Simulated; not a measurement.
# NiTiF6, r2SCAN: a self-consistent calculation at fixed positions

Program: an electronic-structure code (development build), plane waves with its own PAW datasets. The cell is a known structure type with other elements put in, at an estimated volume. It was generated, and needn't be a real material.

## Input

Lengths are in Å, energies in eV and positions fractional. Keys for the starting density, mixing and convergence are left out.

```yaml
crystal:
  lattice:
    - [5.001562, 0.0, 0.0]
    - [-2.5007805, 4.33148247, 0.0]
    - [0.0, -2.88765197, 4.60476761]
  atoms:
    - { symbol: Ni, position: [0.0, 0.0, 0.0] }
    - { symbol: Ti, position: [0.5, 0.0, 0.5] }
    - { symbol: F, position: [0.236, 0.876, 0.751] }
    - { symbol: F, position: [0.875, 0.111, 0.751] }
    - { symbol: F, position: [0.64, 0.515, 0.751] }
    - { symbol: F, position: [0.764, 0.124, 0.249] }
    - { symbol: F, position: [0.125, 0.889, 0.249] }
    - { symbol: F, position: [0.36, 0.485, 0.249] }
kpoints:
  mp_grid: { grid: [4, 5, 4], shift: [0.0, 0.0, 0.0] }
magnetization:
  spin_polarized: false
scf:
  occupations: { method: fermi_dirac }
  lower_state_search: "off"
hamiltonian:
  pseudopotentials: { kind: paw }
  xc: r2scan
basis:
  ecutwfc: 500
```

## Result

- Free energy: -13213.4656 eV per cell, -1651.6832 eV per atom (its zero depends on the PAW datasets)
- Energy extrapolated to zero smearing: -13213.3721 eV per cell
- Valence electrons: 72
- k-points at the start of the run: 42
- Spin: not polarised

Electrons near each atom are the smooth valence density's integral over a sphere (radii in Å: Ni 1.38, Ti 1.40, F 0.96). The spheres may overlap, only waves up to 11 Å⁻¹ are summed, and the values aren't ionic charges.

| Atom | Electrons |
|---|---|
| Ni 1 | 18.45 |
| Ti 2 | 11.22 |
| F 3 | 6.74 |
| F 4 | 6.74 |
| F 5 | 6.74 |
| F 6 | 6.74 |
| F 7 | 6.74 |
| F 8 | 6.74 |

Long-wave Fourier components of the smooth valence density, as its integral over the cell times exp(-iG·r), in electrons:

| h k l | d, Å | Re | Im |
|---|---|---|---|
| 0 0 1 | 4.605 | 6.70 | 0.00 |
| 0 1 -1 | 4.133 | 8.42 | 0.00 |
| 1 0 0 | 4.133 | 8.42 | 0.00 |
| 1 -1 0 | 4.133 | 8.42 | 0.00 |
| 1 0 -1 | 3.670 | 28.2 | 0.00 |
| 1 -1 1 | 3.670 | 28.2 | 0.00 |
| 0 1 0 | 3.670 | 28.2 | 0.00 |
| 0 1 -2 | 2.700 | 14.2 | 0.00 |
| 1 0 1 | 2.700 | 14.2 | 0.00 |
| 1 -1 -1 | 2.700 | 14.2 | 0.00 |
| 1 -2 1 | 2.501 | 4.89 | 0.00 |
| 2 -1 0 | 2.501 | 4.89 | 0.00 |
| 1 1 -1 | 2.501 | 4.89 | 0.00 |
| 1 0 -2 | 2.329 | 4.65 | 0.00 |

This state isn't known to be the ground state.
